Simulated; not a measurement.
# P, PBE: a self-consistent calculation at fixed positions

Program: an electronic-structure code (development build), plane waves with its own PAW datasets. The system is an isolated atom, molecule or cluster in a periodic box.

## Input

Lengths are in Å, energies in eV and positions fractional. Keys for the starting density, mixing and convergence are left out.

```yaml
crystal:
  lattice:
    - [8.316945, 0.0, 0.0]
    - [0.0, 5.792185, 0.0]
    - [0.0, 0.0, 7.994119]
  atoms:
    - { symbol: P, position: [0.420719, 0.924071, 0.957705] }
kpoints:
  mp_grid: { grid: [1, 1, 1], shift: [0.0, 0.0, 0.0] }
magnetization:
  spin_polarized: false
scf:
  occupations: { method: fermi_dirac }
  lower_state_search: "off"
hamiltonian:
  pseudopotentials: { kind: paw }
  xc: pbe
basis:
  ecutwfc: 420
```

## Result

- Free energy: -750.6783 eV per cell, -750.6783 eV per atom (its zero depends on the PAW datasets)
- Energy extrapolated to zero smearing: -750.4714 eV per cell
- Valence electrons: 5
- k-points at the start of the run: 1
- Spin: not polarised

Electrons near each atom are the smooth valence density's integral over a sphere (radii in Å: P 1.39). The spheres may overlap, only waves up to 11 Å⁻¹ are summed, and the values aren't ionic charges.

| Atom | Electrons |
|---|---|
| P 1 | 3.69 |

Long-wave Fourier components of the smooth valence density, as its integral over the cell times exp(-iG·r), in electrons:

| h k l | d, Å | Re | Im |
|---|---|---|---|
| 1 0 0 | 8.317 | -3.77 | -2.05 |
| 0 0 1 | 7.994 | 4.09 | 1.11 |
| 0 1 0 | 5.792 | 3.31 | 1.71 |
| 1 0 1 | 5.763 | -2.63 | -2.52 |
| 1 0 -1 | 5.763 | -3.55 | -0.84 |
| 1 1 0 | 4.753 | -1.80 | -2.66 |
| 1 -1 0 | 4.753 | -3.21 | -0.07 |
| 0 1 1 | 4.690 | 2.34 | 2.15 |
| 0 1 -1 | 4.690 | 3.10 | 0.67 |
| 2 0 0 | 4.159 | 1.49 | 2.31 |
| 1 1 1 | 4.085 | -0.89 | -2.60 |
| 1 1 -1 | 4.085 | -2.08 | -1.79 |
| 1 -1 1 | 4.085 | -2.63 | -0.78 |
| 1 -1 -1 | 4.085 | -2.66 | 0.67 |

This state isn't known to be the ground state.
